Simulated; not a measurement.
# SbS4Cu3Au, r2SCAN +U: a self-consistent calculation at fixed positions

Program: an electronic-structure code (development build), plane waves with its own PAW datasets. The cell is a crystal's, with a point defect. It was generated, and needn't be a real material.

## Input

Lengths are in Å, energies in eV and positions fractional. Keys for the starting density, mixing and convergence are left out.

```yaml
crystal:
  lattice:
    - [-0.007328, 5.61241, 0.009457]
    - [5.619949, -0.007328, 0.071816]
    - [2.734494, 2.793084, -5.593535]
  atoms:
    - { symbol: Sb, position: [0.047835, 0.010674, 0.996969] }
    - { symbol: S, position: [0.389592, 0.328391, 0.781207] }
    - { symbol: S, position: [0.633735, 0.141176, 0.260998] }
    - { symbol: S, position: [0.867348, 0.832345, 0.780816] }
    - { symbol: S, position: [0.097399, 0.604932, 0.276614] }
    - { symbol: Cu, position: [0.691023, 0.268716, 0.485886] }
    - { symbol: Cu, position: [0.270164, 0.759205, 0.497303] }
    - { symbol: Cu, position: [0.486048, 0.490427, 0.027752] }
    - { symbol: Au, position: [0.993567, 0.515224, 0.993513] }
kpoints:
  mp_grid: { grid: [4, 4, 3], shift: [0.0, 0.0, 0.0] }
magnetization:
  spin_polarized: true
scf:
  occupations: { method: tetrahedron }
hamiltonian:
  pseudopotentials: { kind: paw }
  xc: r2scan
  hubbard:
    projectors: all-electron-ortho-atomic
    sites:
      - { species: Cu, l: d, u_eff: 4.69 }
      - { species: S, l: p, u_eff: 0.0 }
    v: [{ species: [Cu, S], l: [d, p], v: 1.54, r_cut: 2.468 }]
basis:
  ecutwfc: 500
```

## Result

- Free energy: -43175.9885 eV per cell, -4797.3321 eV per atom (its zero depends on the PAW datasets)
- Valence electrons: 115
- k-points at the start of the run: 26
- Spin: collinear, with every site's spin moment under 0.01 μB

Electrons near each atom are the smooth valence density's integral over a sphere (radii in Å: Sb 1.40, S 1.32, Cu 1.40, Au 1.40). The spheres may overlap, only waves up to 11 Å⁻¹ are summed, and the values aren't ionic charges.

| Atom | Electrons |
|---|---|
| Sb 1 | 13.35 |
| S 2 | 5.69 |
| S 3 | 5.65 |
| S 4 | 5.62 |
| S 5 | 5.49 |
| Cu 6 | 18.89 |
| Cu 7 | 18.32 |
| Cu 8 | 18.57 |
| Au 9 | 18.34 |

Long-wave Fourier components of the smooth valence density, as its integral over the cell times exp(-iG·r), in electrons:

| h k l | d, Å | Re | Im |
|---|---|---|---|
| 0 0 1 | 5.633 | 11.8 | -4.08 |
| 0 1 0 | 5.080 | -22.5 | -0.97 |
| 1 0 0 | 5.030 | 1.93 | -4.15 |
| 1 0 1 | 5.017 | 19.3 | 0.44 |
| 0 1 1 | 4.977 | -21.3 | 2.78 |
| 1 -1 0 | 3.976 | -18.3 | -13.0 |
| 1 1 1 | 3.965 | -19.3 | -7.39 |
| 1 1 0 | 3.274 | 38.7 | 12.3 |
| 1 -1 1 | 3.272 | 42.8 | 12.3 |
| 1 -1 -1 | 3.225 | 40.6 | -7.48 |
| 1 1 2 | 3.212 | 37.9 | -13.8 |
| 0 1 -1 | 3.160 | -15.0 | -3.50 |
| 1 0 -1 | 3.126 | 12.0 | -5.47 |
| 1 0 2 | 3.116 | -2.69 | 0.44 |

This state isn't known to be the ground state.
